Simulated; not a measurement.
# Pb2Ti2O6, r2SCAN +U: a self-consistent calculation at fixed positions

Program: an electronic-structure code (development build), plane waves with its own PAW datasets. The cell matches entry 2107521 of the Crystallography Open Database, at 0.994 times its volume per atom.

## Input

Lengths are in Å, energies in eV and positions fractional. Keys for the starting density, mixing and convergence are left out.

```yaml
crystal:
  lattice:
    - [3.89074993, 3.89074993, 0.0]
    - [0.0, 3.89074993, 4.14090663]
    - [3.89074993, 0.0, 4.14090663]
  atoms:
    - { symbol: Pb, position: [0.0, 0.0, 0.0] }
    - { symbol: Pb, position: [0.5, 0.5, 0.5] }
    - { symbol: Ti, position: [0.2309, 0.2691, 0.2691] }
    - { symbol: Ti, position: [0.7309, 0.7691, 0.7691] }
    - { symbol: O, position: [0.4435, 0.0565, 0.0565] }
    - { symbol: O, position: [0.9435, 0.5565, 0.5565] }
    - { symbol: O, position: [0.4425, 0.5575, 0.0575] }
    - { symbol: O, position: [0.9425, 0.0575, 0.5575] }
    - { symbol: O, position: [0.4425, 0.0575, 0.5575] }
    - { symbol: O, position: [0.9425, 0.5575, 0.0575] }
kpoints:
  mp_grid: { grid: [4, 4, 4], shift: [0.0, 0.0, 0.0] }
magnetization:
  spin_polarized: false
scf:
  occupations: { method: fermi_dirac, width: 0.01 }
hamiltonian:
  pseudopotentials: { kind: paw }
  xc: r2scan
  hubbard:
    projectors: all-electron-ortho-atomic
    sites:
      - { species: Ti, l: d, u_eff: 1.32 }
      - { species: O, l: p, u_eff: 4.28 }
basis:
  ecutwfc: 500
```

## Result

- Free energy: -32259.0095 eV per cell, -3225.9009 eV per atom (its zero depends on the PAW datasets)
- Energy extrapolated to zero smearing: -32259.0095 eV per cell
- Valence electrons: 88
- k-points at the start of the run: 13
- Spin: not polarised

Electrons near each atom are the smooth valence density's integral over a sphere (radii in Å: Pb 1.40, Ti 1.40, O 0.95). The spheres may overlap, only waves up to 11 Å⁻¹ are summed, and the values aren't ionic charges.

| Atom | Electrons |
|---|---|
| Pb 1 | 11.79 |
| Pb 2 | 11.79 |
| Ti 3 | 11.93 |
| Ti 4 | 11.93 |
| O 5 | 5.80 |
| O 6 | 5.80 |
| O 7 | 5.82 |
| O 8 | 5.82 |
| O 9 | 5.82 |
| O 10 | 5.82 |

Eigenvalues of the Hubbard occupation matrices (for one spin):

- Ti 3 3d: 0.14 0.17 0.17 0.27 0.28
- Ti 4 3d: 0.14 0.17 0.17 0.27 0.28
- O 5 2p: 0.82 0.84 0.84
- O 6 2p: 0.82 0.84 0.84
- O 7 2p: 0.83 0.86 0.87
- O 8 2p: 0.83 0.86 0.87
- O 9 2p: 0.83 0.86 0.87
- O 10 2p: 0.83 0.86 0.87

Long-wave Fourier components of the smooth valence density, as its integral over the cell times exp(-iG·r), in electrons:

| h k l | d, Å | Re | Im |
|---|---|---|---|
| 0 1 1 | 4.141 | -5.49 | 11.1 |
| 1 0 1 | 3.891 | -8.61 | 0.00 |
| 1 1 0 | 3.891 | -8.61 | 0.00 |
| 1 1 2 | 2.836 | 20.5 | 2.50 |
| 1 -1 0 | 2.836 | 20.5 | -2.50 |
| 1 0 -1 | 2.836 | 20.5 | -2.50 |
| 1 2 1 | 2.836 | 20.5 | 2.50 |
| 0 1 -1 | 2.751 | 18.1 | 0.00 |
| 2 1 1 | 2.751 | 18.1 | 0.00 |
| 0 0 2 | 2.292 | 16.5 | -11.9 |
| 0 2 0 | 2.292 | 16.5 | -11.9 |
| 2 0 0 | 2.292 | 16.5 | 11.9 |
| 2 2 2 | 2.292 | 16.5 | -11.9 |
| 0 2 2 | 2.071 | 20.4 | -23.9 |

This state isn't known to be the ground state.
